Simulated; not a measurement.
# Na2Eu2As2S8, a composed functional: a self-consistent calculation at fixed positions

Program: an electronic-structure code (development build), plane waves with its own PAW datasets. The cell is a slab in vacuum. It was generated, and needn't be a real material.

## Input

Lengths are in Å, energies in eV and positions fractional. Keys for the starting density, mixing and convergence are left out.

```yaml
crystal:
  lattice:
    - [6.035882, 0.0, 0.0]
    - [0.271584, -9.723954, 0.0]
    - [0.0, 0.0, 14.636681]
  atoms:
    - { symbol: Na, position: [0.641253, 0.738174, 0.132474] }
    - { symbol: Na, position: [0.137994, 0.281945, 0.269565] }
    - { symbol: Eu, position: [0.660873, 0.518885, 0.364645] }
    - { symbol: Eu, position: [0.075542, 0.008692, 0.000288] }
    - { symbol: As, position: [0.705119, 0.269686, 0.099127] }
    - { symbol: As, position: [0.070363, 0.758023, 0.261529] }
    - { symbol: S, position: [0.568904, 0.445959, 0.028826] }
    - { symbol: S, position: [0.951039, 0.580913, 0.20028] }
    - { symbol: S, position: [0.58211, 0.063174, 0.045678] }
    - { symbol: S, position: [0.960376, 0.952443, 0.197928] }
    - { symbol: S, position: [0.604996, 0.278716, 0.251539] }
    - { symbol: S, position: [0.390493, 0.771273, 0.292031] }
    - { symbol: S, position: [0.287797, 0.750289, 0.020192] }
    - { symbol: S, position: [0.067429, 0.239608, 0.076087] }
kpoints:
  mp_grid: { grid: [3, 2, 1], shift: [0.0, 0.0, 0.0] }
magnetization:
  spin_polarized: false
scf:
  occupations: { method: fermi_dirac, width: 0.0484 }
  lower_state_search: standard
hamiltonian:
  pseudopotentials: { kind: paw }
  xc: { exchange: r2scan, correlation: pbe }
basis:
  ecutwfc: 500
```

## Result

- Free energy: -37502.1801 eV per cell, -2678.7272 eV per atom (its zero depends on the PAW datasets)
- Energy extrapolated to zero smearing: -37502.1348 eV per cell
- Valence electrons: 130
- k-points at the start of the run: 4
- Spin: not polarised

Electrons near each atom are the smooth valence density's integral over a sphere (radii in Å: Na 1.40, Eu 1.40, As 1.40, S 1.32). The spheres may overlap, only waves up to 11 Å⁻¹ are summed, and the values aren't ionic charges.

| Atom | Electrons |
|---|---|
| Na 1 | 8.30 |
| Na 2 | 8.14 |
| Eu 3 | 14.69 |
| Eu 4 | 14.64 |
| As 5 | 14.34 |
| As 6 | 14.75 |
| S 7 | 5.28 |
| S 8 | 5.44 |
| S 9 | 5.27 |
| S 10 | 5.33 |
| S 11 | 5.32 |
| S 12 | 5.57 |
| S 13 | 5.15 |
| S 14 | 5.45 |

Long-wave Fourier components of the smooth valence density, as its integral over the cell times exp(-iG·r), in electrons:

| h k l | d, Å | Re | Im |
|---|---|---|---|
| 0 0 1 | 14.637 | 46.2 | -79.6 |
| 0 1 0 | 9.724 | -2.71 | 2.07 |
| 0 1 1 | 8.099 | 29.5 | 1.80 |
| 0 1 -1 | 8.099 | 16.6 | -23.5 |
| 0 0 2 | 7.318 | -6.07 | -16.6 |
| 1 0 0 | 6.034 | 9.45 | 12.8 |
| 0 1 2 | 5.847 | 5.48 | -28.0 |
| 0 1 -2 | 5.847 | 26.8 | -1.52 |
| 1 0 1 | 5.578 | 18.6 | -6.15 |
| 1 0 -1 | 5.578 | -3.69 | 7.50 |
| 1 1 0 | 5.192 | 33.4 | -14.3 |
| 1 -1 0 | 5.064 | 7.07 | -23.9 |
| 1 1 1 | 4.893 | 14.9 | -12.5 |
| 1 1 -1 | 4.893 | 21.2 | 10.5 |

This state isn't known to be the ground state.
